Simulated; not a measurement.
# TmHoF6, PBE: a self-consistent calculation at fixed positions

Program: an electronic-structure code (development build), plane waves with its own PAW datasets. The cell is a crystal's, with a point defect. It was generated, and needn't be a real material.

## Input

Lengths are in Å, energies in eV and positions fractional. Keys for the starting density, mixing and convergence are left out.

```yaml
crystal:
  lattice:
    - [0.032069, 3.174951, 0.032718]
    - [4.930431, -1.535567, -0.013488]
    - [-0.0041, -0.075633, -7.268342]
  atoms:
    - { symbol: Tm, position: [0.239679, 0.511439, 0.744037], spin: 2.0 }
    - { symbol: Ho, position: [0.771303, 0.479938, 0.249992], spin: 4.0 }
    - { symbol: F, position: [0.951232, 0.831739, 0.76085] }
    - { symbol: F, position: [0.170091, 0.169506, 0.256914] }
    - { symbol: F, position: [0.375307, 0.687192, 0.085237] }
    - { symbol: F, position: [0.670771, 0.286087, 0.56396] }
    - { symbol: F, position: [0.321682, 0.672745, 0.40734] }
    - { symbol: F, position: [0.705577, 0.311156, 0.966844] }
kpoints:
  mp_grid: { grid: [6, 4, 3], shift: [0.0, 0.5, 0.5] }
magnetization:
  spin_polarized: true
scf:
  occupations: { method: gaussian, width: 0.1253 }
hamiltonian:
  pseudopotentials: { kind: paw }
  xc: pbe
basis:
  ecutwfc: 420
```

## Result

- Free energy: -29093.2723 eV per cell, -3636.6590 eV per atom (its zero depends on the PAW datasets)
- Energy extrapolated to zero smearing: -29093.2492 eV per cell
- Valence electrons: 86
- k-points at the start of the run: 36
- Spin: collinear
- Total spin moment of the cell: about 6.0 μB

Electrons near each atom are the smooth valence density's integral over a sphere (radii in Å: Tm 1.40, Ho 1.40, F 0.96). The spheres may overlap, only waves up to 11 Å⁻¹ are summed, and the values aren't ionic charges. The spin moments are the program's own, from other spheres that don't overlap.

| Atom | Electrons | Spin moment, μB |
|---|---|---|
| Tm 1 | 20.70 | 1.77 |
| Ho 2 | 19.02 | 3.98 |
| F 3 | 6.70 | 0.02 |
| F 4 | 6.73 | 0.04 |
| F 5 | 6.74 | 0.03 |
| F 6 | 6.70 | 0.01 |
| F 7 | 6.77 | 0.02 |
| F 8 | 6.71 | 0.01 |

Long-wave Fourier components of the smooth valence density, as its integral over the cell times exp(-iG·r), in electrons:

| h k l | d, Å | Re | Im |
|---|---|---|---|
| 0 0 1 | 7.267 | -0.01 | -1.14 |
| 0 1 0 | 4.946 | -39.0 | -1.43 |
| 0 1 -1 | 4.090 | 4.78 | 1.25 |
| 0 1 1 | 4.087 | -4.54 | 0.47 |
| 0 0 2 | 3.634 | -29.1 | -1.61 |
| 1 0 0 | 3.040 | 0.27 | -4.24 |
| 1 -1 0 | 3.004 | -9.87 | 1.23 |
| 0 1 -2 | 2.929 | 20.5 | -4.69 |
| 0 1 2 | 2.927 | 16.6 | -2.09 |
| 1 0 -1 | 2.825 | -14.2 | -1.34 |
| 1 -1 -1 | 2.796 | 17.2 | -0.21 |
| 1 0 1 | 2.785 | 13.6 | 6.01 |
| 1 -1 1 | 2.758 | -15.9 | -0.01 |
| 0 2 0 | 2.473 | 5.99 | -0.99 |

This state isn't known to be the ground state. An open f shell has many self-consistent states, and a run often ends in a higher one.
